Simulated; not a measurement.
# Mn2O2, PBE: a self-consistent calculation at fixed positions

Program: an electronic-structure code (development build), plane waves with its own PAW datasets. The cell is a known structure type with other elements put in, at an estimated volume. It was generated, and needn't be a real material.

## Input

Lengths are in Å, energies in eV and positions fractional. Keys for the starting density, mixing and convergence are left out.

```yaml
crystal:
  lattice:
    - [2.21618732, 2.21618732, 0.0]
    - [-2.21618732, 2.21618732, 0.0]
    - [0.0, 0.0, 4.43237463]
  atoms:
    - { symbol: Mn, position: [0.0, 0.0, 0.0], spin: 4.5 }
    - { symbol: Mn, position: [0.5, 0.5, 0.5], spin: -4.5 }
    - { symbol: O, position: [0.0, 0.0, 0.5] }
    - { symbol: O, position: [0.5, 0.5, 0.0] }
kpoints:
  mp_grid: { grid: [6, 6, 4], shift: [0.0, 0.0, 0.5] }
magnetization:
  spin_polarized: true
scf:
  occupations: { method: fermi_dirac }
hamiltonian:
  pseudopotentials: { kind: paw }
  xc: pbe
basis:
  ecutwfc: 420
```

## Result

- Free energy: -8932.5164 eV per cell, -2233.1291 eV per atom (its zero depends on the PAW datasets)
- Energy extrapolated to zero smearing: -8932.5014 eV per cell
- Valence electrons: 42
- k-points at the start of the run: 20
- Spin: collinear
- Total spin moment of the cell: about 0.0 μB

Electrons near each atom are the smooth valence density's integral over a sphere (radii in Å: Mn 1.40, O 0.95). The spheres may overlap, only waves up to 11 Å⁻¹ are summed, and the values aren't ionic charges. The spin moments are the program's own, from other spheres that don't overlap.

| Atom | Electrons | Spin moment, μB |
|---|---|---|
| Mn 1 | 14.22 | 4.07 |
| Mn 2 | 14.22 | -4.07 |
| O 3 | 5.67 | -0.09 |
| O 4 | 5.67 | 0.09 |

Long-wave Fourier components of the smooth valence density, as its integral over the cell times exp(-iG·r), in electrons:

| h k l | d, Å | Re | Im |
|---|---|---|---|
| 0 1 1 | 2.559 | 10.7 | 0.00 |
| 0 1 -1 | 2.559 | 10.7 | 0.00 |
| 1 0 1 | 2.559 | 10.7 | 0.00 |
| 1 0 -1 | 2.559 | 10.7 | 0.00 |
| 1 1 0 | 2.216 | 23.6 | 0.00 |
| 1 -1 0 | 2.216 | 23.6 | 0.00 |
| 0 0 2 | 2.216 | 23.6 | 0.00 |
| 0 2 0 | 1.567 | 15.2 | 0.00 |
| 2 0 0 | 1.567 | 15.2 | 0.00 |
| 1 1 2 | 1.567 | 15.2 | 0.00 |
| 1 1 -2 | 1.567 | 15.2 | 0.00 |
| 1 -1 2 | 1.567 | 15.2 | 0.00 |
| 1 -1 -2 | 1.567 | 15.2 | 0.00 |
| 1 2 1 | 1.336 | 6.05 | 0.00 |

This state isn't known to be the ground state.
